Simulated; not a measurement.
# F6CdPd, r2SCAN: a self-consistent calculation at fixed positions

Program: an electronic-structure code (development build), plane waves with its own PAW datasets. The cell matches entry 1537401 of the Crystallography Open Database, at 1.042 times its volume per atom.

## Input

Lengths are in Å, energies in eV and positions fractional. Keys for the starting density, mixing and convergence are left out.

```yaml
crystal:
  lattice:
    - [5.150545, 0.0, 0.0]
    - [-2.575272, 4.460504, 0.0]
    - [-2.575272, 1.486835, 4.86328]
  atoms:
    - { symbol: F, position: [0.25, 0.083, 0.751] }
    - { symbol: F, position: [0.917, 0.416, 0.751] }
    - { symbol: F, position: [0.584, 0.75, 0.751] }
    - { symbol: F, position: [0.75, 0.917, 0.249] }
    - { symbol: F, position: [0.083, 0.584, 0.249] }
    - { symbol: F, position: [0.416, 0.25, 0.249] }
    - { symbol: Cd, position: [0.5, 0.5, 0.5] }
    - { symbol: Pd, position: [0.0, 0.0, 0.0] }
kpoints:
  mp_grid: { grid: [4, 4, 4], shift: [0.0, 0.0, 0.0] }
magnetization:
  spin_polarized: false
scf:
  occupations: { method: fermi_dirac }
  lower_state_search: "off"
hamiltonian:
  pseudopotentials: { kind: paw }
  xc: r2scan
basis:
  ecutwfc: 500
```

## Result

- Free energy: -20108.3035 eV per cell, -2513.5379 eV per atom (its zero depends on the PAW datasets)
- Energy extrapolated to zero smearing: -20108.3017 eV per cell
- Valence electrons: 80
- k-points at the start of the run: 14
- Spin: not polarised

Electrons near each atom are the smooth valence density's integral over a sphere (radii in Å: F 0.96, Cd 1.40, Pd 1.40). The spheres may overlap, only waves up to 11 Å⁻¹ are summed, and the values aren't ionic charges.

| Atom | Electrons |
|---|---|
| F 1 | 6.65 |
| F 2 | 6.65 |
| F 3 | 6.65 |
| F 4 | 6.65 |
| F 5 | 6.65 |
| F 6 | 6.65 |
| Cd 7 | 18.90 |
| Pd 8 | 16.90 |

Long-wave Fourier components of the smooth valence density, as its integral over the cell times exp(-iG·r), in electrons:

| h k l | d, Å | Re | Im |
|---|---|---|---|
| 0 0 1 | 4.863 | -1.80 | 0.00 |
| 1 -1 -1 | 4.266 | -2.05 | 0.00 |
| 0 1 0 | 4.266 | -2.05 | 0.00 |
| 1 0 0 | 4.266 | -2.05 | 0.00 |
| 1 -1 0 | 3.805 | 28.3 | 0.00 |
| 0 1 1 | 3.805 | 28.3 | 0.00 |
| 1 0 -1 | 3.805 | 28.3 | 0.00 |
| 1 0 1 | 2.824 | 23.6 | 0.00 |
| 0 1 -1 | 2.824 | 23.6 | 0.00 |
| 1 -1 -2 | 2.824 | 23.6 | 0.00 |
| 1 1 0 | 2.575 | 7.19 | 0.00 |
| 1 -2 -1 | 2.575 | 7.19 | 0.00 |
| 2 -1 -1 | 2.575 | 7.19 | 0.00 |
| 0 1 2 | 2.442 | -2.14 | 0.00 |

This state isn't known to be the ground state.
